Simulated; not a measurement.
# K2O2Hg, PBE: a self-consistent calculation at fixed positions

Program: an electronic-structure code (development build), plane waves with its own PAW datasets. The cell is a known structure type with other elements put in, at an estimated volume. It was generated, and needn't be a real material.

## Input

Lengths are in Å, energies in eV and positions fractional. Keys for the starting density, mixing and convergence are left out.

```yaml
crystal:
  lattice:
    - [0.0, 3.772997, 0.0]
    - [3.772997, 0.0, 0.0]
    - [1.886499, 1.886499, -7.35143]
  atoms:
    - { symbol: K, position: [0.325, 0.325, 0.35] }
    - { symbol: K, position: [0.675, 0.675, 0.65] }
    - { symbol: O, position: [0.148, 0.148, 0.704] }
    - { symbol: O, position: [0.852, 0.852, 0.296] }
    - { symbol: Hg, position: [0.0, 0.0, 0.0] }
kpoints:
  mp_grid: { grid: [5, 5, 3], shift: [0.5, 0.5, 0.5] }
magnetization:
  spin_polarized: false
scf:
  occupations: { method: fermi_dirac, width: 0.0249 }
  lower_state_search: "off"
hamiltonian:
  pseudopotentials: { kind: paw }
  xc: pbe
basis:
  ecutwfc: 420
```

## Result

- Free energy: -18023.7820 eV per cell, -3604.7564 eV per atom (its zero depends on the PAW datasets)
- Energy extrapolated to zero smearing: -18023.7820 eV per cell
- Valence electrons: 50
- k-points at the start of the run: 24
- Spin: not polarised

Electrons near each atom are the smooth valence density's integral over a sphere (radii in Å: K 1.40, O 0.95, Hg 1.40). The spheres may overlap, only waves up to 11 Å⁻¹ are summed, and the values aren't ionic charges.

| Atom | Electrons |
|---|---|
| K 1 | 7.92 |
| K 2 | 7.92 |
| O 3 | 5.50 |
| O 4 | 5.50 |
| Hg 5 | 18.52 |

Long-wave Fourier components of the smooth valence density, as its integral over the cell times exp(-iG·r), in electrons:

| h k l | d, Å | Re | Im |
|---|---|---|---|
| 0 0 1 | 7.351 | 5.51 | 0.00 |
| 0 0 2 | 3.676 | 1.93 | 0.00 |
| 0 1 0 | 3.655 | 15.0 | 0.00 |
| 1 0 0 | 3.655 | 15.0 | 0.00 |
| 0 1 1 | 3.655 | 15.0 | 0.00 |
| 1 0 1 | 3.655 | 15.0 | 0.00 |
| 0 1 2 | 2.990 | 14.0 | 0.00 |
| 0 1 -1 | 2.990 | 14.0 | 0.00 |
| 1 0 2 | 2.990 | 14.0 | 0.00 |
| 1 0 -1 | 2.990 | 14.0 | 0.00 |
| 1 1 1 | 2.668 | 28.3 | 0.00 |
| 1 -1 0 | 2.668 | 28.3 | 0.00 |
| 1 1 2 | 2.508 | 3.32 | 0.00 |
| 1 1 0 | 2.508 | 3.32 | 0.00 |

This state isn't known to be the ground state.
